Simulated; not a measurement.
# Br4S4Tl4, r2SCAN: a self-consistent calculation at fixed positions

Program: an electronic-structure code (development build), plane waves with its own PAW datasets. The cell is a known structure type with other elements put in, then strained and with its atoms displaced. It was generated, and needn't be a real material.

## Input

Lengths are in Å, energies in eV and positions fractional. Keys for the starting density, mixing and convergence are left out.

```yaml
crystal:
  lattice:
    - [8.101681, -0.046819, 0.014146]
    - [-0.055532, 9.636678, 0.078306]
    - [0.006805, 0.031758, 3.88425]
  atoms:
    - { symbol: Br, position: [0.48807, 0.806188, 0.291687] }
    - { symbol: Br, position: [0.521028, 0.201082, 0.787118] }
    - { symbol: Br, position: [0.001755, 0.677086, 0.311093] }
    - { symbol: Br, position: [0.974118, 0.307128, 0.725553] }
    - { symbol: S, position: [0.825394, 0.025359, 0.27305] }
    - { symbol: S, position: [0.140365, 0.969219, 0.815535] }
    - { symbol: S, position: [0.333964, 0.448, 0.261124] }
    - { symbol: S, position: [0.669302, 0.546448, 0.731424] }
    - { symbol: Tl, position: [0.086936, 0.107981, 0.311872] }
    - { symbol: Tl, position: [0.897285, 0.880306, 0.719409] }
    - { symbol: Tl, position: [0.55907, 0.38783, 0.211762] }
    - { symbol: Tl, position: [0.361119, 0.619053, 0.765799] }
kpoints:
  mp_grid: { grid: [3, 2, 5], shift: [0.5, 0.5, 0.5] }
magnetization:
  spin_polarized: false
scf:
  occupations: { method: cold, width: 0.0239 }
  lower_state_search: "off"
hamiltonian:
  pseudopotentials: { kind: paw }
  xc: r2scan
basis:
  ecutwfc: 500
```

## Result

- Free energy: -60623.8892 eV per cell, -5051.9908 eV per atom (its zero depends on the PAW datasets)
- Energy extrapolated to zero smearing: -60623.8892 eV per cell
- Valence electrons: 104
- k-points at the start of the run: 15
- Spin: not polarised

Electrons near each atom are the smooth valence density's integral over a sphere (radii in Å: Br 1.40, S 1.32, Tl 1.40). The spheres may overlap, only waves up to 11 Å⁻¹ are summed, and the values aren't ionic charges.

| Atom | Electrons |
|---|---|
| Br 1 | 6.06 |
| Br 2 | 6.17 |
| Br 3 | 6.07 |
| Br 4 | 6.06 |
| S 5 | 5.62 |
| S 6 | 5.72 |
| S 7 | 6.01 |
| S 8 | 5.30 |
| Tl 9 | 11.58 |
| Tl 10 | 11.63 |
| Tl 11 | 11.94 |
| Tl 12 | 11.25 |

Long-wave Fourier components of the smooth valence density, as its integral over the cell times exp(-iG·r), in electrons:

| h k l | d, Å | Re | Im |
|---|---|---|---|
| 0 1 0 | 9.635 | -0.47 | 0.71 |
| 1 0 0 | 8.101 | 1.44 | -1.68 |
| 1 -1 0 | 6.236 | 27.1 | 1.62 |
| 1 1 0 | 6.166 | 29.1 | 5.77 |
| 0 2 0 | 4.818 | 5.87 | 0.32 |
| 1 -2 0 | 4.162 | 15.7 | 2.92 |
| 1 2 0 | 4.120 | -11.4 | -4.13 |
| 2 0 0 | 4.051 | 21.6 | 3.63 |
| 0 0 1 | 3.884 | -4.08 | 0.71 |
| 2 -1 0 | 3.750 | 18.0 | 2.80 |
| 2 1 0 | 3.719 | -15.4 | -8.15 |
| 0 1 1 | 3.623 | -13.5 | -2.20 |
| 0 1 -1 | 3.582 | 6.73 | -1.90 |
| 1 0 1 | 3.507 | -8.47 | 1.91 |

This state isn't known to be the ground state.
